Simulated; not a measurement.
# SeNa2, PBE: a self-consistent calculation at fixed positions

Program: an electronic-structure code (development build), plane waves with its own PAW datasets. The cell is disordered. It was generated, and needn't be a real material.

## Input

Lengths are in Å, energies in eV and positions fractional. Keys for the starting density, mixing and convergence are left out.

```yaml
crystal:
  lattice:
    - [3.776759, 0.244859, -0.937825]
    - [-0.259823, 5.295799, 0.00245]
    - [0.509652, 0.249337, 3.971883]
  atoms:
    - { symbol: Se, position: [0.082448, 0.056517, 0.106922] }
    - { symbol: Na, position: [0.100323, 0.695137, 0.650686] }
    - { symbol: Na, position: [0.587726, 0.417125, 0.201242] }
kpoints:
  mp_grid: { grid: [5, 4, 5], shift: [0.5, 0.5, 0.5] }
magnetization:
  spin_polarized: false
scf:
  occupations: { method: fermi_dirac }
  lower_state_search: "off"
hamiltonian:
  pseudopotentials: { kind: paw }
  xc: pbe
basis:
  ecutwfc: 420
```

## Result

- Free energy: -8443.0623 eV per cell, -2814.3541 eV per atom (its zero depends on the PAW datasets)
- Energy extrapolated to zero smearing: -8443.0443 eV per cell
- Valence electrons: 34
- k-points at the start of the run: 50
- Spin: not polarised

Electrons near each atom are the smooth valence density's integral over a sphere (radii in Å: Se 1.40, Na 1.40). The spheres may overlap, only waves up to 11 Å⁻¹ are summed, and the values aren't ionic charges.

| Atom | Electrons |
|---|---|
| Se 1 | 14.94 |
| Na 2 | 8.29 |
| Na 3 | 8.29 |

Long-wave Fourier components of the smooth valence density, as its integral over the cell times exp(-iG·r), in electrons:

| h k l | d, Å | Re | Im |
|---|---|---|---|
| 0 1 0 | 5.293 | 4.01 | -1.51 |
| 0 0 1 | 3.981 | 7.98 | -9.04 |
| 1 0 0 | 3.874 | 10.7 | -6.76 |
| 0 1 1 | 3.274 | -3.01 | -10.8 |
| 1 1 0 | 3.159 | 15.9 | -2.29 |
| 0 1 -1 | 3.096 | 18.4 | -4.99 |
| 1 -1 0 | 3.094 | 8.54 | -11.5 |
| 1 0 -1 | 2.946 | -0.67 | -4.73 |
| 0 2 0 | 2.646 | 5.76 | -4.97 |
| 1 0 1 | 2.632 | 5.22 | 3.25 |
| 1 -1 -1 | 2.604 | 14.8 | 12.2 |
| 1 1 -1 | 2.546 | 15.3 | -0.95 |
| 1 1 1 | 2.409 | -3.81 | -17.0 |
| 1 -1 1 | 2.308 | 7.39 | -12.8 |

This state isn't known to be the ground state.
